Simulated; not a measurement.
# Tb2O4, PBE: a self-consistent calculation at fixed positions

Program: an electronic-structure code (development build), plane waves with its own PAW datasets. The cell is a known structure type with other elements put in, at an estimated volume. It was generated, and needn't be a real material.

## Input

Lengths are in Å, energies in eV and positions fractional. Keys for the starting density, mixing and convergence are left out.

```yaml
crystal:
  lattice:
    - [2.57803012, 2.57803012, 0.0]
    - [-2.57803012, 2.57803012, 0.0]
    - [0.0, 0.0, 5.15606023]
  atoms:
    - { symbol: Tb, position: [0.0, 0.0, 0.0], spin: 7.0 }
    - { symbol: Tb, position: [0.5, 0.5, 0.5], spin: -7.0 }
    - { symbol: O, position: [0.5, 0.0, 0.25] }
    - { symbol: O, position: [0.0, 0.5, 0.75] }
    - { symbol: O, position: [0.5, 0.0, 0.75] }
    - { symbol: O, position: [0.0, 0.5, 0.25] }
kpoints:
  mp_grid: { grid: [5, 5, 4], shift: [0.5, 0.5, 0.0] }
magnetization:
  spin_polarized: true
scf:
  occupations: { method: fermi_dirac }
hamiltonian:
  pseudopotentials: { kind: paw }
  xc: pbe
basis:
  ecutwfc: 420
```

## Result

- Free energy: -22165.2022 eV per cell, -3694.2004 eV per atom (its zero depends on the PAW datasets)
- Energy extrapolated to zero smearing: -22165.1834 eV per cell
- Valence electrons: 62
- k-points at the start of the run: 18
- Spin: collinear
- Total spin moment of the cell: about 0.0 μB

Electrons near each atom are the smooth valence density's integral over a sphere (radii in Å: Tb 1.40, O 0.95). The spheres may overlap, only waves up to 11 Å⁻¹ are summed, and the values aren't ionic charges. The spin moments are the program's own, from other spheres that don't overlap.

| Atom | Electrons | Spin moment, μB |
|---|---|---|
| Tb 1 | 17.06 | 6.23 |
| Tb 2 | 17.06 | -6.23 |
| O 3 | 5.75 | 0.00 |
| O 4 | 5.75 | 0.00 |
| O 5 | 5.75 | 0.00 |
| O 6 | 5.75 | 0.00 |

Long-wave Fourier components of the smooth valence density, as its integral over the cell times exp(-iG·r), in electrons:

| h k l | d, Å | Re | Im |
|---|---|---|---|
| 0 1 1 | 2.977 | 22.8 | 0.00 |
| 0 1 -1 | 2.977 | 22.8 | 0.00 |
| 1 0 1 | 2.977 | 22.8 | 0.00 |
| 1 0 -1 | 2.977 | 22.8 | 0.00 |
| 1 1 0 | 2.578 | 3.83 | 0.00 |
| 1 -1 0 | 2.578 | 3.83 | 0.00 |
| 0 0 2 | 2.578 | 3.82 | 0.00 |
| 0 2 0 | 1.823 | 23.6 | 0.00 |
| 2 0 0 | 1.823 | 23.6 | 0.00 |
| 1 1 2 | 1.823 | 23.6 | 0.00 |
| 1 1 -2 | 1.823 | 23.6 | 0.00 |
| 1 -1 2 | 1.823 | 23.6 | 0.00 |
| 1 -1 -2 | 1.823 | 23.6 | 0.00 |
| 1 2 1 | 1.555 | 9.71 | 0.00 |

This state isn't known to be the ground state. An open f shell has many self-consistent states, and a run often ends in a higher one.
